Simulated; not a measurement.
# O4C4H2Li2, PBE: a self-consistent calculation at fixed positions

Program: an electronic-structure code (development build), plane waves with its own PAW datasets. The cell comes from a database entry, at a slightly scaled volume.

## Input

Lengths are in Å, energies in eV and positions fractional. Keys for the starting density, mixing and convergence are left out.

```yaml
crystal:
  lattice:
    - [3.355564, 0.0, 0.0]
    - [0.972382, 4.857489, 0.0]
    - [0.44292, 1.663322, 7.310311]
  atoms:
    - { symbol: O, position: [0.89721, 0.81525, 0.71909] }
    - { symbol: O, position: [0.10279, 0.18475, 0.28091] }
    - { symbol: O, position: [0.59625, 0.27147, 0.64509] }
    - { symbol: O, position: [0.40375, 0.72853, 0.35491] }
    - { symbol: C, position: [0.7996, 0.06094, 0.75257] }
    - { symbol: C, position: [0.2004, 0.93906, 0.24743] }
    - { symbol: C, position: [0.9194, 0.10644, 0.93227] }
    - { symbol: C, position: [0.0806, 0.89356, 0.06773] }
    - { symbol: H, position: [0.860289, 0.321404, 0.94742] }
    - { symbol: H, position: [0.139711, 0.678596, 0.05258] }
    - { symbol: Li, position: [0.4499, 0.6788, 0.6228] }
    - { symbol: Li, position: [0.5501, 0.3212, 0.3772] }
kpoints:
  mp_grid: { grid: [6, 4, 3], shift: [0.0, 0.5, 0.5] }
magnetization:
  spin_polarized: false
scf:
  occupations: { method: fermi_dirac }
  lower_state_search: "off"
hamiltonian:
  pseudopotentials: { kind: paw }
  xc: pbe
basis:
  ecutwfc: 420
```

## Result

- Free energy: -3717.4355 eV per cell, -309.7863 eV per atom (its zero depends on the PAW datasets)
- Energy extrapolated to zero smearing: -3717.4355 eV per cell
- Valence electrons: 48
- k-points at the start of the run: 36
- Spin: not polarised

Electrons near each atom are the smooth valence density's integral over a sphere (radii in Å: O 0.95, C 1.06, H 0.66, Li 1.40). The spheres may overlap, only waves up to 11 Å⁻¹ are summed, and the values aren't ionic charges.

| Atom | Electrons |
|---|---|
| O 1 | 5.96 |
| O 2 | 5.96 |
| O 3 | 5.97 |
| O 4 | 5.97 |
| C 5 | 5.53 |
| C 6 | 5.53 |
| C 7 | 4.64 |
| C 8 | 4.64 |
| H 9 | 0.89 |
| H 10 | 0.89 |
| Li 11 | 3.42 |
| Li 12 | 3.42 |

Long-wave Fourier components of the smooth valence density, as its integral over the cell times exp(-iG·r), in electrons:

| h k l | d, Å | Re | Im |
|---|---|---|---|
| 0 0 1 | 7.310 | -4.62 | 0.00 |
| 0 1 0 | 4.736 | 10.7 | 0.00 |
| 0 1 1 | 4.451 | 5.49 | 0.00 |
| 0 0 2 | 3.655 | -11.7 | 0.00 |
| 0 1 -1 | 3.625 | 4.91 | 0.00 |
| 1 0 0 | 3.290 | 2.87 | 0.00 |
| 0 1 2 | 3.265 | -4.12 | 0.00 |
| 1 0 1 | 3.017 | -3.46 | 0.00 |
| 1 0 -1 | 2.984 | 24.0 | 0.00 |
| 1 1 0 | 2.977 | 14.3 | 0.00 |
| 1 1 1 | 2.917 | -14.5 | 0.00 |
| 0 1 -2 | 2.626 | -4.90 | 0.00 |
| 1 1 -1 | 2.621 | 12.4 | 0.00 |
| 1 1 2 | 2.503 | 8.06 | 0.00 |

This state isn't known to be the ground state.
